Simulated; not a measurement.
# Y2S2, PBE: a self-consistent calculation at fixed positions

Program: an electronic-structure code (development build), plane waves with its own PAW datasets. The cell is strained, with displaced atoms. It was generated, and needn't be a real material.

## Input

Lengths are in Å, energies in eV and positions fractional. Keys for the starting density, mixing and convergence are left out.

```yaml
crystal:
  lattice:
    - [-2.744145, 0.003, 2.760057]
    - [2.742688, 0.010199, 2.7586]
    - [0.007199, 5.499139, 0.013199]
  atoms:
    - { symbol: "Y", position: [0.986913, 0.981666, 0.486287] }
    - { symbol: "Y", position: [0.493292, 0.474603, 0.006882] }
    - { symbol: S, position: [0.033084, 0.987035, 0.012498] }
    - { symbol: S, position: [0.508781, 0.512261, 0.509573] }
kpoints:
  mp_grid: { grid: [5, 5, 4], shift: [0.0, 0.0, 0.5] }
magnetization:
  spin_polarized: false
scf:
  occupations: { method: fermi_dirac }
  lower_state_search: "off"
hamiltonian:
  pseudopotentials: { kind: paw }
  xc: pbe
basis:
  ecutwfc: 420
```

## Result

- Free energy: -9509.3218 eV per cell, -2377.3305 eV per atom (its zero depends on the PAW datasets)
- Energy extrapolated to zero smearing: -9509.2779 eV per cell
- Valence electrons: 34
- k-points at the start of the run: 50
- Spin: not polarised

Electrons near each atom are the smooth valence density's integral over a sphere (radii in Å: Y 1.40, S 1.32). The spheres may overlap, only waves up to 11 Å⁻¹ are summed, and the values aren't ionic charges.

| Atom | Electrons |
|---|---|
| Y 1 | 9.01 |
| Y 2 | 9.00 |
| S 3 | 5.55 |
| S 4 | 5.53 |

Long-wave Fourier components of the smooth valence density, as its integral over the cell times exp(-iG·r), in electrons:

| h k l | d, Å | Re | Im |
|---|---|---|---|
| 0 0 1 | 5.499 | 0.02 | -1.20 |
| 1 0 0 | 3.892 | -0.09 | -0.31 |
| 0 1 0 | 3.890 | 0.04 | 0.31 |
| 0 1 1 | 3.184 | -5.25 | -2.21 |
| 1 0 1 | 3.179 | -5.44 | -2.15 |
| 1 0 -1 | 3.175 | -5.36 | -0.84 |
| 0 1 -1 | 3.168 | -5.27 | -0.88 |
| 1 1 0 | 2.759 | 13.8 | 1.30 |
| 0 0 2 | 2.749 | 13.8 | -0.22 |
| 1 -1 0 | 2.743 | 13.8 | -1.30 |
| 1 1 1 | 2.471 | 0.11 | -0.54 |
| 1 1 -1 | 2.462 | -0.09 | 0.59 |
| 1 -1 -1 | 2.457 | -0.01 | -0.30 |
| 1 -1 1 | 2.452 | -0.16 | -1.43 |

This state isn't known to be the ground state.
